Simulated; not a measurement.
# Al2N6Zr8, PBE: a self-consistent calculation at fixed positions

Program: an electronic-structure code (development build), plane waves with its own PAW datasets. The cell is a known structure type with other elements put in, then strained and with its atoms displaced. It was generated, and needn't be a real material.

## Input

Lengths are in Å, energies in eV and positions fractional. Keys for the starting density, mixing and convergence are left out.

```yaml
crystal:
  lattice:
    - [1.469132, 2.643119, 0.052311]
    - [-1.533049, 2.680021, 0.037438]
    - [0.116334, 0.405315, 23.414493]
  atoms:
    - { symbol: Al, position: [0.362828, 0.358169, 0.249694] }
    - { symbol: Al, position: [0.648293, 0.649187, 0.754312] }
    - { symbol: "N", position: [0.032091, 0.943372, 0.99662] }
    - { symbol: "N", position: [0.042159, 0.979686, 0.501945] }
    - { symbol: Zr, position: [0.974649, 0.006546, 0.152007] }
    - { symbol: Zr, position: [0.018362, 0.032193, 0.660019] }
    - { symbol: Zr, position: [0.937995, 0.076499, 0.345779] }
    - { symbol: Zr, position: [0.956008, 0.002767, 0.845435] }
    - { symbol: Zr, position: [0.337019, 0.326627, 0.056983] }
    - { symbol: Zr, position: [0.63387, 0.671787, 0.558203] }
    - { symbol: Zr, position: [0.344249, 0.334129, 0.442098] }
    - { symbol: Zr, position: [0.674505, 0.669816, 0.941494] }
    - { symbol: "N", position: [0.689024, 0.714635, 0.10542] }
    - { symbol: "N", position: [0.295126, 0.331431, 0.609325] }
    - { symbol: "N", position: [0.656671, 0.725352, 0.393901] }
    - { symbol: "N", position: [0.32073, 0.360987, 0.897917] }
kpoints:
  mp_grid: { grid: [7, 7, 1], shift: [0.5, 0.0, 0.5] }
magnetization:
  spin_polarized: false
scf:
  occupations: { method: fermi_dirac }
  lower_state_search: "off"
hamiltonian:
  pseudopotentials: { kind: paw }
  xc: pbe
basis:
  ecutwfc: 420
```

## Result

- Free energy: -36861.8997 eV per cell, -2303.8687 eV per atom (its zero depends on the PAW datasets)
- Energy extrapolated to zero smearing: -36861.8474 eV per cell
- Valence electrons: 132
- k-points at the start of the run: 25
- Spin: not polarised

Electrons near each atom are the smooth valence density's integral over a sphere (radii in Å: Al 1.40, N 1.02, Zr 1.40). The spheres may overlap, only waves up to 11 Å⁻¹ are summed, and the values aren't ionic charges.

| Atom | Electrons |
|---|---|
| Al 1 | 2.28 |
| Al 2 | 2.39 |
| N 3 | 5.15 |
| N 4 | 5.14 |
| Zr 5 | 11.02 |
| Zr 6 | 10.90 |
| Zr 7 | 10.94 |
| Zr 8 | 10.88 |
| Zr 9 | 11.13 |
| Zr 10 | 10.99 |
| Zr 11 | 11.07 |
| Zr 12 | 11.32 |
| N 13 | 5.46 |
| N 14 | 5.33 |
| N 15 | 5.40 |
| N 16 | 5.44 |

Long-wave Fourier components of the smooth valence density, as its integral over the cell times exp(-iG·r), in electrons:

| h k l | d, Å | Re | Im |
|---|---|---|---|
| 0 0 1 | 23.403 | 0.73 | 0.64 |
| 0 0 2 | 11.702 | 26.0 | 0.47 |
| 0 0 3 | 7.801 | 0.84 | -1.03 |
| 0 0 4 | 5.851 | -26.7 | 1.16 |
| 0 0 5 | 4.681 | -1.88 | 1.04 |
| 0 0 6 | 3.901 | 5.39 | -0.07 |
| 0 0 7 | 3.343 | -0.10 | 2.63 |
| 0 0 8 | 2.925 | -6.35 | -0.62 |
| 1 1 0 | 2.660 | 8.24 | 1.03 |
| 1 1 1 | 2.653 | 1.24 | 5.04 |
| 0 1 0 | 2.642 | 10.8 | -1.10 |
| 1 1 -1 | 2.633 | -2.76 | 3.48 |
| 0 1 1 | 2.627 | -1.27 | 1.63 |
| 0 1 -1 | 2.623 | 1.17 | 3.23 |

This state isn't known to be the ground state.
